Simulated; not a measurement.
# Rh2Cr2Sb6, r2SCAN: a self-consistent calculation at fixed positions

Program: an electronic-structure code (development build), plane waves with its own PAW datasets. The cell is a known structure type with other elements put in, at an estimated volume. It was generated, and needn't be a real material.

## Input

Lengths are in Å, energies in eV and positions fractional. Keys for the starting density, mixing and convergence are left out.

```yaml
crystal:
  lattice:
    - [3.195521, 5.5348, 0.0]
    - [-3.195521, 5.5348, 0.0]
    - [0.0, 0.0, 5.943285]
  atoms:
    - { symbol: Rh, position: [0.3333, 0.3334, 0.75] }
    - { symbol: Rh, position: [0.6666, 0.6667, 0.25] }
    - { symbol: Cr, position: [0.0, 0.0, 0.0] }
    - { symbol: Cr, position: [0.0, 0.0, 0.5] }
    - { symbol: Sb, position: [0.19335, 0.19335, 0.25] }
    - { symbol: Sb, position: [0.80665, 0.3867, 0.75] }
    - { symbol: Sb, position: [0.6133, 0.19335, 0.25] }
    - { symbol: Sb, position: [0.80665, 0.80665, 0.75] }
    - { symbol: Sb, position: [0.19335, 0.6133, 0.25] }
    - { symbol: Sb, position: [0.3867, 0.80665, 0.75] }
kpoints:
  mp_grid: { grid: [3, 3, 3], shift: [0.0, 0.0, 0.0] }
magnetization:
  spin_polarized: false
scf:
  occupations: { method: fermi_dirac }
  lower_state_search: "off"
hamiltonian:
  pseudopotentials: { kind: paw }
  xc: r2scan
basis:
  ecutwfc: 500
```

## Result

- Free energy: -58581.4077 eV per cell, -5858.1408 eV per atom (its zero depends on the PAW datasets)
- Energy extrapolated to zero smearing: -58581.1516 eV per cell
- Valence electrons: 152
- k-points at the start of the run: 8
- Spin: not polarised

Electrons near each atom are the smooth valence density's integral over a sphere (radii in Å: Rh 1.40, Cr 1.40, Sb 1.40). The spheres may overlap, only waves up to 11 Å⁻¹ are summed, and the values aren't ionic charges.

| Atom | Electrons |
|---|---|
| Rh 1 | 15.95 |
| Rh 2 | 15.95 |
| Cr 3 | 13.64 |
| Cr 4 | 13.64 |
| Sb 5 | 13.27 |
| Sb 6 | 13.27 |
| Sb 7 | 13.27 |
| Sb 8 | 13.27 |
| Sb 9 | 13.27 |
| Sb 10 | 13.27 |

Long-wave Fourier components of the smooth valence density, as its integral over the cell times exp(-iG·r), in electrons:

| h k l | d, Å | Re | Im |
|---|---|---|---|
| 0 1 0 | 5.535 | 8.36 | 0.00 |
| 1 0 0 | 5.535 | 8.36 | 0.00 |
| 1 1 0 | 5.535 | 8.37 | 0.00 |
| 0 1 1 | 4.050 | -3.88 | -0.01 |
| 0 1 -1 | 4.050 | 3.88 | 0.01 |
| 1 0 1 | 4.050 | -3.88 | 0.01 |
| 1 0 -1 | 4.050 | 3.88 | -0.01 |
| 1 1 1 | 4.050 | 3.87 | 0.00 |
| 1 1 -1 | 4.050 | -3.87 | 0.00 |
| 1 -1 0 | 3.196 | 28.3 | 0.01 |
| 1 2 0 | 3.196 | 28.3 | -0.01 |
| 2 1 0 | 3.196 | 28.3 | 0.01 |
| 0 0 2 | 2.972 | -55.4 | 0.00 |
| 0 2 0 | 2.767 | -14.8 | 0.01 |

This state isn't known to be the ground state.
